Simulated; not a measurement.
# Sc3CoC4, PBE: a self-consistent calculation at fixed positions

Program: an electronic-structure code (development build), plane waves with its own PAW datasets. The cell is a known structure type with other elements put in, then strained and with its atoms displaced. It was generated, and needn't be a real material.

## Input

Lengths are in Å, energies in eV and positions fractional. Keys for the starting density, mixing and convergence are left out.

```yaml
crystal:
  lattice:
    - [0.047494, 4.514583, -0.103416]
    - [3.357193, 0.035276, -0.03291]
    - [1.763458, 2.417573, -6.067095]
  atoms:
    - { symbol: Sc, position: [0.501023, 0.005642, 0.002915] }
    - { symbol: Sc, position: [0.187313, 0.174307, 0.621903] }
    - { symbol: Sc, position: [0.810943, 0.817546, 0.371835] }
    - { symbol: Co, position: [0.99772, 0.503905, 0.989742] }
    - { symbol: C, position: [0.529901, 0.365888, 0.262759] }
    - { symbol: C, position: [0.217471, 0.376299, 0.250723] }
    - { symbol: C, position: [0.458552, 0.621519, 0.749002] }
    - { symbol: C, position: [0.799142, 0.617558, 0.742014] }
kpoints:
  mp_grid: { grid: [4, 6, 3], shift: [0.5, 0.5, 0.5] }
magnetization:
  spin_polarized: false
scf:
  occupations: { method: fermi_dirac }
  lower_state_search: "off"
hamiltonian:
  pseudopotentials: { kind: paw }
  xc: pbe
basis:
  ecutwfc: 420
```

## Result

- Free energy: -12540.6370 eV per cell, -1567.5796 eV per atom (its zero depends on the PAW datasets)
- Energy extrapolated to zero smearing: -12540.5804 eV per cell
- Valence electrons: 66
- k-points at the start of the run: 36
- Spin: not polarised

Electrons near each atom are the smooth valence density's integral over a sphere (radii in Å: Sc 1.40, Co 1.39, C 1.06). The spheres may overlap, only waves up to 11 Å⁻¹ are summed, and the values aren't ionic charges.

| Atom | Electrons |
|---|---|
| Sc 1 | 9.95 |
| Sc 2 | 9.91 |
| Sc 3 | 9.83 |
| Co 4 | 17.00 |
| C 5 | 4.12 |
| C 6 | 4.10 |
| C 7 | 3.99 |
| C 8 | 4.00 |

Long-wave Fourier components of the smooth valence density, as its integral over the cell times exp(-iG·r), in electrons:

| h k l | d, Å | Re | Im |
|---|---|---|---|
| 0 0 1 | 5.993 | 11.3 | 0.59 |
| 1 0 1 | 4.287 | 8.33 | 1.69 |
| 1 0 0 | 4.158 | 8.17 | -0.01 |
| 0 1 1 | 3.248 | -8.74 | -0.83 |
| 0 1 0 | 3.216 | -7.59 | 0.00 |
| 1 0 2 | 3.062 | -2.24 | 1.42 |
| 0 0 2 | 2.997 | 9.50 | 1.52 |
| 1 0 -1 | 2.924 | -1.72 | -0.94 |
| 1 1 1 | 2.719 | -1.58 | 0.37 |
| 1 -1 0 | 2.667 | -1.97 | -1.01 |
| 0 1 2 | 2.595 | -9.80 | -2.16 |
| 0 1 -1 | 2.546 | -10.5 | 1.06 |
| 1 1 2 | 2.518 | -24.9 | -1.46 |
| 1 -1 1 | 2.447 | -23.3 | -1.25 |

This state isn't known to be the ground state.
